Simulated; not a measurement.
# SnHfPd, PBE: a self-consistent calculation at fixed positions

Program: an electronic-structure code (development build), plane waves with its own PAW datasets. The cell is a slab in vacuum. It was generated, and needn't be a real material.

## Input

Lengths are in Å, energies in eV and positions fractional. Keys for the starting density, mixing and convergence are left out.

```yaml
crystal:
  lattice:
    - [4.387864, 0.0, 0.0]
    - [0.003932, 4.349059, 0.0]
    - [0.0, 0.0, 10.223053]
  atoms:
    - { symbol: Sn, position: [0.875682, 0.129295, 0.207217] }
    - { symbol: Hf, position: [0.402054, 0.60745, 0.237347] }
    - { symbol: Pd, position: [0.375936, 0.11239, 0.079921], spin: 4.52 }
kpoints:
  mp_grid: { grid: [4, 4, 1], shift: [0.5, 0.0, 0.0] }
magnetization:
  spin_polarized: true
scf:
  occupations: { method: fermi_dirac, width: 0.0972 }
hamiltonian:
  pseudopotentials: { kind: paw }
  xc: pbe
basis:
  ecutwfc: 420
```

## Result

- Free energy: -28716.4314 eV per cell, -9572.1438 eV per atom (its zero depends on the PAW datasets)
- Energy extrapolated to zero smearing: -28716.3834 eV per cell
- Valence electrons: 58
- k-points at the start of the run: 8
- Spin: collinear
- Total spin moment of the cell: about -0.4 μB

Electrons near each atom are the smooth valence density's integral over a sphere (radii in Å: Sn 1.40, Hf 1.40, Pd 1.40). The spheres may overlap, only waves up to 11 Å⁻¹ are summed, and the values aren't ionic charges. The spin moments are the program's own, from other spheres that don't overlap.

| Atom | Electrons | Spin moment, μB |
|---|---|---|
| Sn 1 | 12.41 | 0.00 |
| Hf 2 | 23.75 | -0.17 |
| Pd 3 | 17.38 | 0.01 |

Long-wave Fourier components of the smooth valence density, as its integral over the cell times exp(-iG·r), in electrons:

| h k l | d, Å | Re | Im |
|---|---|---|---|
| 0 0 1 | 10.223 | 20.7 | -45.9 |
| 0 0 2 | 5.112 | -23.4 | -22.4 |
| 1 0 0 | 4.388 | -19.8 | -14.7 |
| 0 1 0 | 4.349 | 2.01 | -4.07 |
| 1 0 1 | 4.032 | -17.7 | 6.66 |
| 1 0 -1 | 4.032 | 1.34 | -22.0 |
| 0 1 1 | 4.002 | 10.8 | -4.92 |
| 0 1 -1 | 4.002 | 8.66 | -12.6 |
| 0 0 3 | 3.408 | -10.4 | 11.8 |
| 1 0 2 | 3.329 | -1.34 | 7.37 |
| 1 0 -2 | 3.329 | 10.9 | -6.37 |
| 0 1 2 | 3.312 | 5.72 | -19.0 |
| 0 1 -2 | 3.312 | 22.3 | -1.30 |
| 1 1 0 | 3.090 | 13.9 | -2.17 |

This state isn't known to be the ground state.
